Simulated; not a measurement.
# K, r2SCAN: a self-consistent calculation at fixed positions

Program: an electronic-structure code (development build), plane waves with its own PAW datasets. The system is an isolated atom, molecule or cluster in a periodic box.

## Input

Lengths are in Å, energies in eV and positions fractional. Keys for the starting density, mixing and convergence are left out.

```yaml
crystal:
  lattice:
    - [10.458169, 0.0, 0.0]
    - [0.0, 11.926885, 0.0]
    - [0.0, 0.0, 8.919078]
  atoms:
    - { symbol: K, position: [0.710985, 0.582653, 0.617375] }
kpoints:
  mp_grid: { grid: [1, 1, 1], shift: [0.0, 0.0, 0.0] }
magnetization:
  spin_polarized: false
scf:
  occupations: { method: cold, width: 0.1608 }
  lower_state_search: "off"
hamiltonian:
  pseudopotentials: { kind: paw }
  xc: r2scan
basis:
  ecutwfc: 500
```

## Result

- Free energy: -1541.5191 eV per cell, -1541.5191 eV per atom (its zero depends on the PAW datasets)
- Energy extrapolated to zero smearing: -1541.5015 eV per cell
- Valence electrons: 9
- k-points at the start of the run: 1
- Spin: not polarised

Electrons near each atom are the smooth valence density's integral over a sphere (radii in Å: K 1.40). The spheres may overlap, only waves up to 11 Å⁻¹ are summed, and the values aren't ionic charges.

| Atom | Electrons |
|---|---|
| K 1 | 7.78 |

Long-wave Fourier components of the smooth valence density, as its integral over the cell times exp(-iG·r), in electrons:

| h k l | d, Å | Re | Im |
|---|---|---|---|
| 0 1 0 | 11.927 | -7.31 | 4.18 |
| 1 0 0 | 10.458 | -2.00 | 8.00 |
| 0 0 1 | 8.919 | -5.89 | 5.35 |
| 1 1 0 | 7.863 | -2.12 | -7.55 |
| 1 -1 0 | 7.863 | 5.42 | -5.65 |
| 0 1 1 | 7.143 | 2.35 | -7.24 |
| 0 1 -1 | 7.143 | 7.43 | 1.65 |
| 1 0 1 | 6.786 | -3.55 | -6.62 |
| 1 0 -1 | 6.786 | 6.25 | -4.17 |
| 0 2 0 | 5.963 | 3.71 | -6.30 |
| 1 1 1 | 5.898 | 6.12 | 3.83 |
| 1 1 -1 | 5.898 | -3.23 | 6.46 |
| 1 -1 1 | 5.898 | -0.20 | 7.22 |
| 1 -1 -1 | 5.898 | -7.21 | 0.50 |

This state isn't known to be the ground state.
